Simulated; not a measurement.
# In6Au3, a composed functional: a self-consistent calculation at fixed positions

Program: an electronic-structure code (development build), plane waves with its own PAW datasets. The cell is a slab in vacuum. It was generated, and needn't be a real material.

## Input

Lengths are in Å, energies in eV and positions fractional. Keys for the starting density, mixing and convergence are left out.

```yaml
crystal:
  lattice:
    - [7.49179, 0.0, 0.0]
    - [3.783774, -6.474003, 0.0]
    - [0.0, 0.0, 19.09755779]
  atoms:
    - { symbol: In, position: [0.418733, 0.585864, 0.44508309] }
    - { symbol: In, position: [0.999485, 0.41836, 0.44715386] }
    - { symbol: In, position: [0.594847, 0.984313, 0.44558755] }
    - { symbol: Au, position: [0.995762, 0.005871, 0.44565723] }
    - { symbol: Au, position: [0.33076, 0.340878, 0.55330298] }
    - { symbol: Au, position: [0.673799, 0.661044, 0.55491691] }
    - { symbol: In, position: [0.759389, 0.248038, 0.55357021] }
    - { symbol: In, position: [0.005847, 0.750818, 0.55336383] }
    - { symbol: In, position: [0.240957, 0.996689, 0.55436394] }
kpoints:
  mp_grid: { grid: [3, 3, 1], shift: [0.5, 0.0, 0.0] }
magnetization:
  spin_polarized: false
scf:
  occupations: { method: fermi_dirac, width: 0.0119 }
  lower_state_search: "off"
hamiltonian:
  pseudopotentials: { kind: paw }
  xc: { exchange: r2scan, correlation: pbesol }
efield:
  axis: 3
  dipole_correction: true
basis:
  ecutwfc: 500
```

## Result

- Free energy: -73253.8321 eV per cell, -8139.3147 eV per atom (its zero depends on the PAW datasets)
- Energy extrapolated to zero smearing: -73253.8310 eV per cell
- Valence electrons: 135
- k-points at the start of the run: 5
- Spin: not polarised

Electrons near each atom are the smooth valence density's integral over a sphere (radii in Å: In 1.40, Au 1.40). The spheres may overlap, only waves up to 11 Å⁻¹ are summed, and the values aren't ionic charges.

| Atom | Electrons |
|---|---|
| In 1 | 11.29 |
| In 2 | 11.30 |
| In 3 | 11.29 |
| Au 4 | 17.88 |
| Au 5 | 17.81 |
| Au 6 | 17.82 |
| In 7 | 11.41 |
| In 8 | 11.40 |
| In 9 | 11.39 |

Long-wave Fourier components of the smooth valence density, as its integral over the cell times exp(-iG·r), in electrons:

| h k l | d, Å | Re | Im |
|---|---|---|---|
| 0 0 1 | 19.098 | -125 | 6.17 |
| 0 0 2 | 9.549 | 98.9 | -11.2 |
| 1 1 0 | 6.501 | 4.46 | -0.86 |
| 0 1 0 | 6.474 | 1.95 | 1.05 |
| 1 0 0 | 6.468 | 5.56 | 1.11 |
| 0 0 3 | 6.366 | -62.1 | 14.4 |
| 1 1 1 | 6.154 | -4.02 | -3.62 |
| 1 1 -1 | 6.154 | -4.22 | 5.09 |
| 0 1 1 | 6.131 | -1.69 | -6.08 |
| 0 1 -1 | 6.131 | -1.88 | 4.25 |
| 1 0 1 | 6.126 | -4.84 | -5.11 |
| 1 0 -1 | 6.126 | -5.61 | 3.08 |
| 1 1 2 | 5.374 | 3.07 | 7.53 |
| 1 1 -2 | 5.374 | 3.31 | -8.37 |

This state isn't known to be the ground state.
